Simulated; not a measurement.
# Pd3La3Mg3, PBE: a self-consistent calculation at fixed positions

Program: an electronic-structure code (development build), plane waves with its own PAW datasets. The cell is a known structure type with other elements put in, at an estimated volume. It was generated, and needn't be a real material.

## Input

Lengths are in Å, energies in eV and positions fractional. Keys for the starting density, mixing and convergence are left out.

```yaml
crystal:
  lattice:
    - [7.563823, 0.0, 0.0]
    - [-3.781912, 6.550467, 0.0]
    - [0.0, 0.0, 4.074845]
  atoms:
    - { symbol: Pd, position: [0.3333, 0.6667, 0.5] }
    - { symbol: Pd, position: [0.6667, 0.3333, 0.5] }
    - { symbol: La, position: [0.41365, 0.0, 0.0] }
    - { symbol: La, position: [0.58635, 0.58635, 0.0] }
    - { symbol: La, position: [0.0, 0.41365, 0.0] }
    - { symbol: Pd, position: [0.0, 0.0, 0.0] }
    - { symbol: Mg, position: [0.7574, 0.0, 0.5] }
    - { symbol: Mg, position: [0.2426, 0.2426, 0.5] }
    - { symbol: Mg, position: [0.0, 0.7574, 0.5] }
kpoints:
  mp_grid: { grid: [3, 3, 5], shift: [0.0, 0.0, 0.0] }
magnetization:
  spin_polarized: false
scf:
  occupations: { method: fermi_dirac }
  lower_state_search: "off"
hamiltonian:
  pseudopotentials: { kind: paw }
  xc: pbe
basis:
  ecutwfc: 420
```

## Result

- Free energy: -45445.9405 eV per cell, -5049.5489 eV per atom (its zero depends on the PAW datasets)
- Energy extrapolated to zero smearing: -45445.8233 eV per cell
- Valence electrons: 117
- k-points at the start of the run: 12
- Spin: not polarised

Electrons near each atom are the smooth valence density's integral over a sphere (radii in Å: Pd 1.40, La 1.40, Mg 1.40). The spheres may overlap, only waves up to 11 Å⁻¹ are summed, and the values aren't ionic charges.

| Atom | Electrons |
|---|---|
| Pd 1 | 17.36 |
| Pd 2 | 17.36 |
| La 3 | 8.28 |
| La 4 | 8.28 |
| La 5 | 8.28 |
| Pd 6 | 17.38 |
| Mg 7 | 9.07 |
| Mg 8 | 9.07 |
| Mg 9 | 9.07 |

Long-wave Fourier components of the smooth valence density, as its integral over the cell times exp(-iG·r), in electrons:

| h k l | d, Å | Re | Im |
|---|---|---|---|
| 0 1 0 | 6.551 | 3.81 | 0.00 |
| 1 0 0 | 6.551 | 3.81 | 0.00 |
| 1 -1 0 | 6.551 | 3.79 | 0.00 |
| 0 0 1 | 4.075 | -20.0 | 0.00 |
| 1 1 0 | 3.782 | 26.8 | 4.23 |
| 1 -2 0 | 3.782 | 26.8 | 4.23 |
| 2 -1 0 | 3.782 | 26.8 | -4.23 |
| 0 1 1 | 3.460 | 14.1 | 0.00 |
| 0 1 -1 | 3.460 | 14.1 | 0.00 |
| 1 0 1 | 3.460 | 14.1 | 0.00 |
| 1 0 -1 | 3.460 | 14.1 | 0.00 |
| 1 -1 1 | 3.460 | 14.1 | 0.00 |
| 1 -1 -1 | 3.460 | 14.1 | 0.00 |
| 0 2 0 | 3.275 | 1.58 | 0.00 |

This state isn't known to be the ground state.
